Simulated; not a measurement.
# F6NaVCs2, PBE: a self-consistent calculation at fixed positions

Program: an electronic-structure code (development build), plane waves with its own PAW datasets. The cell is a known structure type with other elements put in, at an estimated volume. It was generated, and needn't be a real material.

## Input

Lengths are in Å, energies in eV and positions fractional. Keys for the starting density, mixing and convergence are left out.

```yaml
crystal:
  lattice:
    - [0.0, 4.468025, 4.468025]
    - [4.468025, 0.0, 4.468025]
    - [4.468025, 4.468025, 0.0]
  atoms:
    - { symbol: F, position: [0.785, 0.215, 0.215] }
    - { symbol: F, position: [0.215, 0.785, 0.215] }
    - { symbol: F, position: [0.215, 0.785, 0.785] }
    - { symbol: F, position: [0.785, 0.215, 0.785] }
    - { symbol: F, position: [0.215, 0.215, 0.785] }
    - { symbol: F, position: [0.785, 0.785, 0.215] }
    - { symbol: Na, position: [0.5, 0.5, 0.5] }
    - { symbol: V, position: [0.0, 0.0, 0.0] }
    - { symbol: Cs, position: [0.25, 0.25, 0.25] }
    - { symbol: Cs, position: [0.75, 0.75, 0.75] }
kpoints:
  mp_grid: { grid: [4, 4, 4], shift: [0.0, 0.0, 0.0] }
magnetization:
  spin_polarized: false
scf:
  occupations: { method: methfessel_paxton, width: 0.1964 }
  lower_state_search: "off"
hamiltonian:
  pseudopotentials: { kind: paw }
  xc: pbe
basis:
  ecutwfc: 420
```

## Result

- Free energy: -20601.4930 eV per cell, -2060.1493 eV per atom (its zero depends on the PAW datasets)
- Energy extrapolated to zero smearing: -20601.4581 eV per cell
- Valence electrons: 82
- k-points at the start of the run: 8
- Spin: not polarised

Electrons near each atom are the smooth valence density's integral over a sphere (radii in Å: F 0.96, Na 1.40, V 1.40, Cs 1.40). The spheres may overlap, only waves up to 11 Å⁻¹ are summed, and the values aren't ionic charges.

| Atom | Electrons |
|---|---|
| F 1 | 6.72 |
| F 2 | 6.72 |
| F 3 | 6.72 |
| F 4 | 6.72 |
| F 5 | 6.72 |
| F 6 | 6.72 |
| Na 7 | 8.16 |
| V 8 | 13.20 |
| Cs 9 | 6.71 |
| Cs 10 | 6.71 |

Long-wave Fourier components of the smooth valence density, as the integral over the cell of the density times exp(-iG·r), in electrons:

| h k l | d, Å | Re | Im |
|---|---|---|---|
| 0 0 1 | 5.159 | 11.5 | 0.00 |
| 0 1 0 | 5.159 | 11.5 | 0.00 |
| 1 0 0 | 5.159 | 11.5 | 0.00 |
| 1 1 1 | 5.159 | 11.5 | 0.00 |
| 0 1 1 | 4.468 | 21.1 | 0.00 |
| 1 0 1 | 4.468 | 21.1 | 0.00 |
| 1 1 0 | 4.468 | 21.1 | 0.00 |
| 1 2 1 | 3.159 | 12.7 | 0.00 |
| 2 1 1 | 3.159 | 12.7 | 0.00 |
| 0 1 -1 | 3.159 | 12.7 | 0.00 |
| 1 0 -1 | 3.159 | 12.7 | 0.00 |
| 1 1 2 | 3.159 | 12.7 | 0.00 |
| 1 -1 0 | 3.159 | 12.7 | 0.00 |
| 0 1 2 | 2.694 | -0.57 | 0.00 |

This state isn't known to be the ground state.
